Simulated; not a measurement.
# ErO3Bi2Cl, PBE +U: a self-consistent calculation at fixed positions

Program: an electronic-structure code (development build), plane waves with its own PAW datasets. The cell is a crystal's, with a point defect. It was generated, and needn't be a real material.

## Input

Lengths are in Å, energies in eV and positions fractional. Keys for the starting density, mixing and convergence are left out.

```yaml
crystal:
  lattice:
    - [3.785411, 0.043093, -0.014266]
    - [0.043093, 3.927974, 0.080649]
    - [-0.032968, 0.186374, 9.038708]
  atoms:
    - { symbol: Er, position: [0.995571, 0.990749, 0.988773], spin: 3.0 }
    - { symbol: O, position: [0.468928, 0.983739, 0.846787] }
    - { symbol: O, position: [0.973204, 0.514684, 0.856356] }
    - { symbol: O, position: [0.994266, 0.528054, 0.177959] }
    - { symbol: Bi, position: [0.545343, 0.556869, 0.730048] }
    - { symbol: Bi, position: [0.51015, 0.517186, 0.280542] }
    - { symbol: Cl, position: [0.005291, 0.984848, 0.502757] }
kpoints:
  mp_grid: { grid: [5, 5, 2], shift: [0.5, 0.0, 0.5] }
magnetization:
  spin_polarized: true
scf:
  occupations: { method: fermi_dirac, width: 0.099 }
hamiltonian:
  pseudopotentials: { kind: paw }
  xc: pbe
  hubbard:
    projectors: all-electron-ortho-atomic
    sites: [{ species: Er, l: f, u: 7.37, j: 0.48 }]
    double_counting: amf
basis:
  ecutwfc: 420
```

## Result

- Free energy: -39671.9372 eV per cell, -5667.4196 eV per atom (its zero depends on the PAW datasets)
- Energy extrapolated to zero smearing: -39671.9224 eV per cell
- Valence electrons: 77
- k-points at the start of the run: 25
- Spin: collinear
- Total spin moment of the cell: about 1.0 μB

Electrons near each atom are the smooth valence density's integral over a sphere (radii in Å: Er 1.40, O 0.95, Bi 1.40, Cl 1.28). The spheres may overlap, only waves up to 11 Å⁻¹ are summed, and the values aren't ionic charges. The spin moments are the program's own, from other spheres that don't overlap.

| Atom | Electrons | Spin moment, μB |
|---|---|---|
| Er 1 | 19.84 | 0.99 |
| O 2 | 5.77 | 0.00 |
| O 3 | 5.80 | 0.00 |
| O 4 | 5.71 | 0.00 |
| Bi 5 | 12.97 | 0.00 |
| Bi 6 | 12.86 | 0.00 |
| Cl 7 | 6.17 | 0.00 |

Eigenvalues of the Hubbard occupation matrices (spin up; spin down):

- Er 1 4f: 0.01 1.00 1.00 1.00 1.00 1.00 1.00; 0.00 0.01 1.00 1.00 1.00 1.00 1.00

Long-wave Fourier components of the smooth valence density, as its integral over the cell times exp(-iG·r), in electrons:

| h k l | d, Å | Re | Im |
|---|---|---|---|
| 0 0 1 | 9.033 | 19.2 | 5.72 |
| 0 0 2 | 4.516 | -4.23 | 9.64 |
| 0 1 0 | 3.925 | -2.75 | 7.81 |
| 1 0 0 | 3.785 | 6.98 | 3.61 |
| 0 1 1 | 3.655 | 9.81 | 7.09 |
| 0 1 -1 | 3.546 | 14.2 | -5.21 |
| 1 0 -1 | 3.501 | 18.3 | 3.16 |
| 1 0 1 | 3.481 | 15.0 | -2.72 |
| 0 1 2 | 3.025 | 34.5 | 1.17 |
| 0 0 3 | 3.011 | 4.75 | 6.57 |
| 1 0 -2 | 2.912 | 28.8 | 0.27 |
| 0 1 -2 | 2.904 | 33.2 | -6.94 |
| 1 0 2 | 2.889 | 29.5 | -4.51 |
| 1 1 0 | 2.756 | 16.7 | -5.08 |

This state isn't known to be the ground state. An open f shell has many self-consistent states, and a run often ends in a higher one.
